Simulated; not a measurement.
# Ca2V2O2, a composed functional: a self-consistent calculation at fixed positions

Program: an electronic-structure code (development build), plane waves with its own PAW datasets. The cell is a known structure type with other elements put in, at an estimated volume. It was generated, and needn't be a real material.

## Input

Lengths are in Å, energies in eV and positions fractional. Keys for the starting density, mixing and convergence are left out.

```yaml
crystal:
  lattice:
    - [3.65352672, 0.0, 0.0]
    - [0.0, 3.65352672, 0.0]
    - [0.0, 0.0, 7.15176521]
  atoms:
    - { symbol: Ca, position: [0.0, 0.0, 0.25] }
    - { symbol: Ca, position: [0.0, 0.0, 0.75] }
    - { symbol: V, position: [0.5, 0.5, 0.0], spin: 2.0 }
    - { symbol: V, position: [0.5, 0.5, 0.5], spin: -2.0 }
    - { symbol: O, position: [0.0, 0.5, 0.0] }
    - { symbol: O, position: [0.5, 0.0, 0.5] }
kpoints:
  mp_grid: { grid: [5, 5, 3], shift: [0, 0, 0] }
magnetization:
  spin_polarized: true
scf:
  occupations: { method: fermi_dirac }
hamiltonian:
  pseudopotentials: { kind: paw }
  xc: { exchange: pbe, correlation: pbe, exx: { coeff: 0.415 } }
basis:
  ecutwfc: 420
```

## Result

- Free energy: -10597.4535 eV per cell, -1766.2422 eV per atom (its zero depends on the PAW datasets)
- Energy extrapolated to zero smearing: -10597.4518 eV per cell
- Valence electrons: 58
- k-points at the start of the run: 18
- Spin: collinear
- Total spin moment of the cell: about 0.2 μB

Electrons near each atom are the smooth valence density's integral over a sphere (radii in Å: Ca 1.40, V 1.40, O 0.95). The spheres may overlap, only waves up to 11 Å⁻¹ are summed, and the values aren't ionic charges. The spin moments are the program's own, from other spheres that don't overlap.

| Atom | Electrons | Spin moment, μB |
|---|---|---|
| Ca 1 | 8.50 | 0.01 |
| Ca 2 | 8.50 | 0.01 |
| V 3 | 12.83 | 1.71 |
| V 4 | 12.84 | -1.73 |
| O 5 | 5.90 | 0.04 |
| O 6 | 5.90 | -0.02 |

Long-wave Fourier components of the smooth valence density, as its integral over the cell times exp(-iG·r), in electrons:

| h k l | d, Å | Re | Im |
|---|---|---|---|
| 0 1 0 | 3.654 | -5.99 | 0.00 |
| 1 0 0 | 3.654 | -6.03 | 0.00 |
| 0 0 2 | 3.576 | 15.7 | 0.00 |
| 0 1 1 | 3.254 | -9.27 | 0.00 |
| 0 1 -1 | 3.254 | -9.27 | 0.00 |
| 1 0 1 | 3.254 | 9.28 | 0.00 |
| 1 0 -1 | 3.254 | 9.28 | 0.00 |
| 1 1 0 | 2.583 | 16.4 | 0.00 |
| 1 -1 0 | 2.583 | 16.4 | 0.00 |
| 0 1 2 | 2.555 | -24.3 | 0.00 |
| 0 1 -2 | 2.555 | -24.3 | 0.00 |
| 1 0 2 | 2.555 | -24.3 | 0.00 |
| 1 0 -2 | 2.555 | -24.3 | 0.00 |
| 1 1 2 | 2.094 | -2.19 | 0.00 |

This state isn't known to be the ground state.
